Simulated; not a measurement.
# Ba2Cd2Sb2F2, a composed functional: a self-consistent calculation at fixed positions

Program: an electronic-structure code (development build), plane waves with its own PAW datasets. The cell is strained, with displaced atoms. It was generated, and needn't be a real material.

## Input

Lengths are in Å, energies in eV and positions fractional. Keys for the starting density, mixing and convergence are left out.

```yaml
crystal:
  lattice:
    - [4.55404, 0.026228, 0.038917]
    - [0.026228, 4.563367, -0.018668]
    - [0.082777, -0.039707, 9.801626]
  atoms:
    - { symbol: Ba, position: [0.260364, 0.265912, 0.363618] }
    - { symbol: Ba, position: [0.799208, 0.715679, 0.626909] }
    - { symbol: Cd, position: [0.264023, 0.800189, 0.008517] }
    - { symbol: Cd, position: [0.803614, 0.229766, 0.999008] }
    - { symbol: Sb, position: [0.262463, 0.251505, 0.811808] }
    - { symbol: Sb, position: [0.685175, 0.760297, 0.182991] }
    - { symbol: F, position: [0.237685, 0.70353, 0.487562] }
    - { symbol: F, position: [0.733521, 0.234203, 0.485392] }
kpoints:
  mp_grid: { grid: [4, 4, 2], shift: [0.0, 0.0, 0.5] }
magnetization:
  spin_polarized: false
scf:
  occupations: { method: fermi_dirac }
  lower_state_search: "off"
hamiltonian:
  pseudopotentials: { kind: paw }
  xc: { exchange: slater, correlation: pbe }
basis:
  ecutwfc: 420
```

## Result

- Free energy: -41690.4537 eV per cell, -5211.3067 eV per atom (its zero depends on the PAW datasets)
- Energy extrapolated to zero smearing: -41690.4492 eV per cell
- Valence electrons: 104
- k-points at the start of the run: 16
- Spin: not polarised

Electrons near each atom are the smooth valence density's integral over a sphere (radii in Å: Ba 1.40, Cd 1.40, Sb 1.40, F 0.96). The spheres may overlap, only waves up to 11 Å⁻¹ are summed, and the values aren't ionic charges.

| Atom | Electrons |
|---|---|
| Ba 1 | 7.40 |
| Ba 2 | 7.35 |
| Cd 3 | 18.80 |
| Cd 4 | 18.74 |
| Sb 5 | 13.14 |
| Sb 6 | 13.20 |
| F 7 | 6.68 |
| F 8 | 6.65 |

Long-wave Fourier components of the smooth valence density, as its integral over the cell times exp(-iG·r), in electrons:

| h k l | d, Å | Re | Im |
|---|---|---|---|
| 0 0 1 | 9.800 | 23.8 | -2.25 |
| 0 0 2 | 4.900 | 28.7 | 0.01 |
| 0 1 0 | 4.563 | 4.80 | -1.09 |
| 1 0 0 | 4.553 | -0.29 | -2.07 |
| 1 0 1 | 4.157 | 12.0 | 3.94 |
| 0 1 -1 | 4.150 | -3.87 | 1.09 |
| 0 1 1 | 4.124 | 22.9 | -1.61 |
| 1 0 -1 | 4.103 | -10.0 | -5.65 |
| 1 0 2 | 3.364 | 26.0 | 1.72 |
| 0 1 -2 | 3.353 | -19.0 | 0.76 |
| 0 1 2 | 3.326 | 28.5 | -0.58 |
| 1 0 -2 | 3.308 | -12.8 | -0.22 |
| 0 0 3 | 3.267 | 5.53 | -5.22 |
| 1 1 0 | 3.242 | 11.6 | -6.64 |

This state isn't known to be the ground state.
